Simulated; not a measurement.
# Ag2As2Ca2Ce2H4, PBE: a self-consistent calculation at fixed positions

Program: an electronic-structure code (development build), plane waves with its own PAW datasets. The cell is a stack of two films. It was generated, and needn't be a real material.

## Input

Lengths are in Å, energies in eV and positions fractional. Keys for the starting density, mixing and convergence are left out.

```yaml
crystal:
  lattice:
    - [4.113738, 0.014807, -0.012622]
    - [2.044045, -3.488133, -0.019558]
    - [-0.046383, 0.056215, 14.942038]
  atoms:
    - { symbol: Ag, position: [0.79961, 0.736179, 0.064522] }
    - { symbol: Ag, position: [0.118429, 0.160052, 0.329716] }
    - { symbol: As, position: [0.788306, 0.77554, 0.359159] }
    - { symbol: As, position: [0.144764, 0.112892, 0.054405] }
    - { symbol: Ca, position: [0.491324, 0.42007, 0.186768] }
    - { symbol: Ca, position: [0.390185, 0.487974, 0.495853] }
    - { symbol: Ce, position: [0.864696, 0.052452, 0.672946] }
    - { symbol: Ce, position: [0.309514, 0.365162, 0.855125] }
    - { symbol: H, position: [0.237744, 0.396702, 0.720902] }
    - { symbol: H, position: [0.602247, 0.68041, 0.907811] }
    - { symbol: H, position: [0.560785, 0.784502, 0.623224] }
    - { symbol: H, position: [0.941279, 0.05342, 0.812139] }
kpoints:
  mp_grid: { grid: [5, 5, 2], shift: [0.0, 0.0, 0.0] }
magnetization:
  spin_polarized: false
scf:
  occupations: { method: fermi_dirac }
  lower_state_search: "off"
hamiltonian:
  pseudopotentials: { kind: paw }
  xc: pbe
basis:
  ecutwfc: 420
```

## Result

- Free energy: -41744.3539 eV per cell, -3478.6962 eV per atom (its zero depends on the PAW datasets)
- Energy extrapolated to zero smearing: -41744.0731 eV per cell
- Valence electrons: 116
- k-points at the start of the run: 26
- Spin: not polarised

Electrons near each atom are the smooth valence density's integral over a sphere (radii in Å: Ag 1.40, As 1.40, Ca 1.40, Ce 1.40, H 0.66). The spheres may overlap, only waves up to 11 Å⁻¹ are summed, and the values aren't ionic charges.

| Atom | Electrons |
|---|---|
| Ag 1 | 18.59 |
| Ag 2 | 18.50 |
| As 3 | 14.49 |
| As 4 | 14.56 |
| Ca 5 | 8.50 |
| Ca 6 | 8.45 |
| Ce 7 | 9.40 |
| Ce 8 | 9.31 |
| H 9 | 0.70 |
| H 10 | 0.63 |
| H 11 | 0.64 |
| H 12 | 0.69 |

Long-wave Fourier components of the smooth valence density, as its integral over the cell times exp(-iG·r), in electrons:

| h k l | d, Å | Re | Im |
|---|---|---|---|
| 0 0 1 | 14.941 | 8.82 | -26.9 |
| 0 0 2 | 7.471 | 3.92 | 2.79 |
| 0 0 3 | 4.981 | 25.6 | -26.2 |
| 0 0 4 | 3.735 | -17.1 | -32.8 |
| 1 0 0 | 3.557 | 14.0 | 0.75 |
| 1 1 0 | 3.534 | -15.0 | -2.57 |
| 0 1 0 | 3.495 | 6.14 | -3.03 |
| 1 0 -1 | 3.461 | 0.98 | 8.27 |
| 1 0 1 | 3.459 | 5.66 | -6.82 |
| 1 1 -1 | 3.446 | 3.11 | -17.9 |
| 1 1 1 | 3.432 | -24.8 | 7.20 |
| 0 1 -1 | 3.409 | -1.57 | 5.40 |
| 0 1 1 | 3.398 | 4.43 | -0.99 |
| 1 0 -2 | 3.213 | -8.91 | -2.47 |

This state isn't known to be the ground state.
